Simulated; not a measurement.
# ZnBa2, HSE06 with spin-orbit coupling: a self-consistent calculation at fixed positions

Program: an electronic-structure code (development build), plane waves with its own PAW datasets. The cell is a known structure type with other elements put in, then strained and with its atoms displaced. It was generated, and needn't be a real material.

## Input

Lengths are in Å, energies in eV and positions fractional. Keys for the starting density, mixing and convergence are left out.

```yaml
crystal:
  lattice:
    - [4.128007, -0.027397, -0.031836]
    - [-2.08773, 3.568014, -0.003248]
    - [-2.125596, 1.161153, 7.002627]
  atoms:
    - { symbol: Zn, position: [0.988568, 0.980841, 0.016785] }
    - { symbol: Ba, position: [0.2511, 0.728246, 0.786869] }
    - { symbol: Ba, position: [0.756567, 0.248681, 0.220913] }
kpoints:
  mp_grid: { grid: [3, 3, 2], shift: [0, 0, 0] }
magnetization:
  noncollinear: true
  spin_orbit: true
scf:
  occupations: { method: gaussian, width: 0.0586 }
hamiltonian:
  pseudopotentials: { kind: paw_fr }
  xc: hse06
basis:
  ecutwfc: 420
```

## Result

The hybrid ran on the mesh above. Its free energy and density were then corrected to a 5×5×3 mesh, by adding the change that a PBE run showed between the two meshes.

- Free energy: -15221.1662 eV per cell, -5073.7221 eV per atom (its zero depends on the PAW datasets)
- Valence electrons: 32
- k-points at the start of the run: 10
- Spin: spinor wavefunctions, with every site's spin moment under 0.01 μB

Electrons near each atom are the smooth valence density's integral over a sphere (radii in Å: Zn 1.40, Ba 1.40). The spheres may overlap, only waves up to 11 Å⁻¹ are summed, and the values aren't ionic charges.

| Atom | Electrons |
|---|---|
| Zn 1 | 11.58 |
| Ba 2 | 7.48 |
| Ba 3 | 7.52 |

Long-wave Fourier components of the smooth valence density, as its integral over the cell times exp(-iG·r), in electrons:

| h k l | d, Å | Re | Im |
|---|---|---|---|
| 0 0 1 | 6.992 | 14.4 | -1.27 |
| 1 -1 -1 | 3.543 | 7.79 | 0.66 |
| 0 1 0 | 3.510 | 8.54 | 1.06 |
| 0 0 2 | 3.496 | 1.10 | -1.52 |
| 1 0 0 | 3.488 | 9.25 | 0.69 |
| 1 -1 0 | 3.389 | 0.70 | 0.36 |
| 1 0 -1 | 3.381 | 0.73 | 1.59 |
| 0 1 1 | 3.355 | 0.84 | -0.26 |
| 1 -1 -2 | 2.974 | 14.5 | 1.08 |
| 0 1 -1 | 2.957 | 14.5 | 2.49 |
| 1 0 1 | 2.914 | 14.6 | -0.57 |
| 1 0 -2 | 2.735 | 5.36 | 2.18 |
| 1 -1 1 | 2.717 | 6.55 | -1.08 |
| 0 1 2 | 2.697 | 6.08 | -0.77 |

This state isn't known to be the ground state.
